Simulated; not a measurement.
# NaO2, HSE06: a self-consistent calculation at fixed positions

Program: an electronic-structure code (development build), plane waves with its own PAW datasets. The cell is a known structure type with other elements put in, then strained and with its atoms displaced. It was generated, and needn't be a real material.

## Input

Lengths are in Å, energies in eV and positions fractional. Keys for the starting density, mixing and convergence are left out.

```yaml
crystal:
  lattice:
    - [-0.049782, 2.744737, 2.794972]
    - [2.723354, 0.038135, 2.707056]
    - [2.730784, 2.664251, 0.030704]
  atoms:
    - { symbol: Na, position: [0.998989, 0.021298, 0.992544] }
    - { symbol: O, position: [0.195356, 0.271889, 0.252366] }
    - { symbol: O, position: [0.73292, 0.754029, 0.746913] }
kpoints:
  mp_grid: { grid: [3, 4, 4], shift: [0, 0, 0] }
magnetization:
  spin_polarized: false
scf:
  occupations: { method: cold, width: 0.0297 }
hamiltonian:
  pseudopotentials: { kind: paw }
  xc: hse06
basis:
  ecutwfc: 420
```

## Result

The hybrid ran on the mesh above. Its free energy and density were then corrected to a 6×6×6 mesh, by adding the change that a PBE run showed between the two meshes.

- Free energy: -2611.8317 eV per cell, -870.6106 eV per atom (its zero depends on the PAW datasets)
- Valence electrons: 21
- k-points at the start of the run: 26
- Spin: not polarised

Electrons near each atom are the smooth valence density's integral over a sphere (radii in Å: Na 1.40, O 0.95). The spheres may overlap, only waves up to 11 Å⁻¹ are summed, and the values aren't ionic charges.

| Atom | Electrons |
|---|---|
| Na 1 | 8.57 |
| O 2 | 5.20 |
| O 3 | 5.20 |

Long-wave Fourier components of the smooth valence density, as the integral over the cell of the density times exp(-iG·r), in electrons:

| h k l | d, Å | Re | Im |
|---|---|---|---|
| 1 0 0 | 3.229 | 7.92 | 0.25 |
| 1 1 1 | 3.153 | 6.40 | -0.65 |
| 0 0 1 | 3.103 | 6.60 | 0.33 |
| 0 1 0 | 3.093 | 6.20 | -0.87 |
| 0 1 1 | 2.751 | -1.58 | 0.08 |
| 1 1 0 | 2.733 | -1.52 | -1.97 |
| 1 0 1 | 2.683 | -1.32 | -1.45 |
| 1 0 -1 | 1.959 | 10.6 | 1.02 |
| 2 1 1 | 1.958 | 10.4 | 1.64 |
| 1 -1 0 | 1.935 | 10.3 | 2.37 |
| 1 2 1 | 1.920 | 10.3 | -0.75 |
| 1 1 2 | 1.907 | 10.4 | 0.61 |
| 0 1 -1 | 1.875 | 10.0 | -1.33 |
| 2 1 0 | 1.679 | 3.79 | -0.81 |

This state isn't known to be the ground state.
